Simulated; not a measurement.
# Sn4, r2SCAN: a self-consistent calculation at fixed positions

Program: an electronic-structure code (development build), plane waves with its own PAW datasets. The cell is disordered. It was generated, and needn't be a real material.

## Input

Lengths are in Å, energies in eV and positions fractional. Keys for the starting density, mixing and convergence are left out.

```yaml
crystal:
  lattice:
    - [4.301197, -0.058632, -0.033381]
    - [0.818176, 4.182696, 0.476728]
    - [0.455367, -0.036578, 3.973421]
  atoms:
    - { symbol: Sn, position: [0.574088, 0.238855, 0.069897] }
    - { symbol: Sn, position: [0.986937, 0.116401, 0.538897] }
    - { symbol: Sn, position: [0.98829, 0.675008, 0.06875] }
    - { symbol: Sn, position: [0.491725, 0.657463, 0.524304] }
kpoints:
  mp_grid: { grid: [4, 4, 5], shift: [0.0, 0.0, 0.0] }
magnetization:
  spin_polarized: false
scf:
  occupations: { method: cold, width: 0.0379 }
  lower_state_search: "off"
hamiltonian:
  pseudopotentials: { kind: paw }
  xc: r2scan
basis:
  ecutwfc: 500
```

## Result

- Free energy: -24146.7629 eV per cell, -6036.6907 eV per atom (its zero depends on the PAW datasets)
- Energy extrapolated to zero smearing: -24146.7629 eV per cell
- Valence electrons: 56
- k-points at the start of the run: 42
- Spin: not polarised

Electrons near each atom are the smooth valence density's integral over a sphere (radii in Å: Sn 1.40). The spheres may overlap, only waves up to 11 Å⁻¹ are summed, and the values aren't ionic charges.

| Atom | Electrons |
|---|---|
| Sn 1 | 12.83 |
| Sn 2 | 12.79 |
| Sn 3 | 12.77 |
| Sn 4 | 12.78 |

Long-wave Fourier components of the smooth valence density, as its integral over the cell times exp(-iG·r), in electrons:

| h k l | d, Å | Re | Im |
|---|---|---|---|
| 1 0 0 | 4.218 | 1.04 | 5.69 |
| 0 1 0 | 4.197 | -1.94 | 0.61 |
| 0 0 1 | 3.954 | -1.45 | -4.48 |
| 1 1 0 | 3.257 | 10.9 | 3.20 |
| 0 1 1 | 3.045 | -4.51 | -0.11 |
| 1 0 1 | 3.018 | 2.69 | 4.08 |
| 1 0 -1 | 2.768 | -0.72 | 2.98 |
| 1 -1 0 | 2.756 | 2.24 | -1.46 |
| 0 1 -1 | 2.736 | -3.83 | -3.96 |
| 1 1 1 | 2.722 | -3.44 | 24.9 |
| 1 1 -1 | 2.348 | -15.9 | 17.0 |
| 1 -1 -1 | 2.275 | -5.65 | -23.3 |
| 1 -1 1 | 2.247 | -18.4 | -15.4 |
| 2 0 0 | 2.109 | 19.9 | -2.16 |

This state isn't known to be the ground state.
